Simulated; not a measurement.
# Sm2Cs2Se6Zn2, PBE: a self-consistent calculation at fixed positions

Program: an electronic-structure code (development build), plane waves with its own PAW datasets. The cell is a slab in vacuum. It was generated, and needn't be a real material.

## Input

Lengths are in Å, energies in eV and positions fractional. Keys for the starting density, mixing and convergence are left out.

```yaml
crystal:
  lattice:
    - [4.114205, 0.0, 0.0]
    - [-2.047956, -7.803856, 0.0]
    - [0.0, 0.0, 20.764391]
  atoms:
    - { symbol: Sm, position: [0.08121, 0.005663, 0.340647] }
    - { symbol: Sm, position: [0.010614, 0.989699, 0.082581] }
    - { symbol: Cs, position: [0.310348, 0.500542, 0.204367] }
    - { symbol: Cs, position: [0.733032, 0.470195, 0.481377] }
    - { symbol: Se, position: [0.604813, 0.21943, 0.309108] }
    - { symbol: Se, position: [0.448561, 0.760512, 0.052816] }
    - { symbol: Se, position: [0.354782, 0.725783, 0.386022] }
    - { symbol: Se, position: [0.606211, 0.22502, 0.120197] }
    - { symbol: Se, position: [0.057841, 0.927556, 0.215] }
    - { symbol: Se, position: [0.066506, 0.098414, 0.478431] }
    - { symbol: Zn, position: [0.529866, 0.066409, 0.200904] }
    - { symbol: Zn, position: [0.517978, 0.904811, 0.477306] }
kpoints:
  mp_grid: { grid: [5, 3, 1], shift: [0.5, 0.0, 0.0] }
magnetization:
  spin_polarized: false
scf:
  occupations: { method: fermi_dirac }
  lower_state_search: "off"
hamiltonian:
  pseudopotentials: { kind: paw }
  xc: pbe
basis:
  ecutwfc: 420
```

## Result

- Free energy: -67285.3544 eV per cell, -5607.1129 eV per atom (its zero depends on the PAW datasets)
- Energy extrapolated to zero smearing: -67284.5516 eV per cell
- Valence electrons: 170
- k-points at the start of the run: 8
- Spin: not polarised

Electrons near each atom are the smooth valence density's integral over a sphere (radii in Å: Sm 1.40, Cs 1.40, Se 1.40, Zn 1.40). The spheres may overlap, only waves up to 11 Å⁻¹ are summed, and the values aren't ionic charges.

| Atom | Electrons |
|---|---|
| Sm 1 | 13.84 |
| Sm 2 | 13.76 |
| Cs 3 | 6.71 |
| Cs 4 | 6.69 |
| Se 5 | 15.22 |
| Se 6 | 15.00 |
| Se 7 | 15.03 |
| Se 8 | 15.35 |
| Se 9 | 15.53 |
| Se 10 | 15.03 |
| Zn 11 | 12.22 |
| Zn 12 | 11.19 |

Long-wave Fourier components of the smooth valence density, as the integral over the cell of the density times exp(-iG·r), in electrons:

| h k l | d, Å | Re | Im |
|---|---|---|---|
| 0 0 1 | 20.764 | -12.5 | -102 |
| 0 0 2 | 10.382 | 8.89 | -6.72 |
| 0 1 0 | 7.804 | 63.0 | -0.93 |
| 0 1 1 | 7.305 | -9.96 | -37.1 |
| 0 1 -1 | 7.305 | 5.00 | 42.3 |
| 0 0 3 | 6.921 | -19.6 | -35.5 |
| 0 1 2 | 6.238 | -8.80 | 12.0 |
| 0 1 -2 | 6.238 | 6.89 | 24.3 |
| 0 0 4 | 5.191 | 3.69 | -4.33 |
| 0 1 3 | 5.178 | 5.40 | 6.13 |
| 0 1 -3 | 5.178 | -26.9 | 22.0 |
| 0 1 4 | 4.322 | 2.75 | -0.23 |
| 0 1 -4 | 4.322 | 11.6 | 4.29 |
| 0 0 5 | 4.153 | -20.7 | -15.1 |

This state isn't known to be the ground state. Spin polarisation was switched off, and a magnetic state may lie much lower.
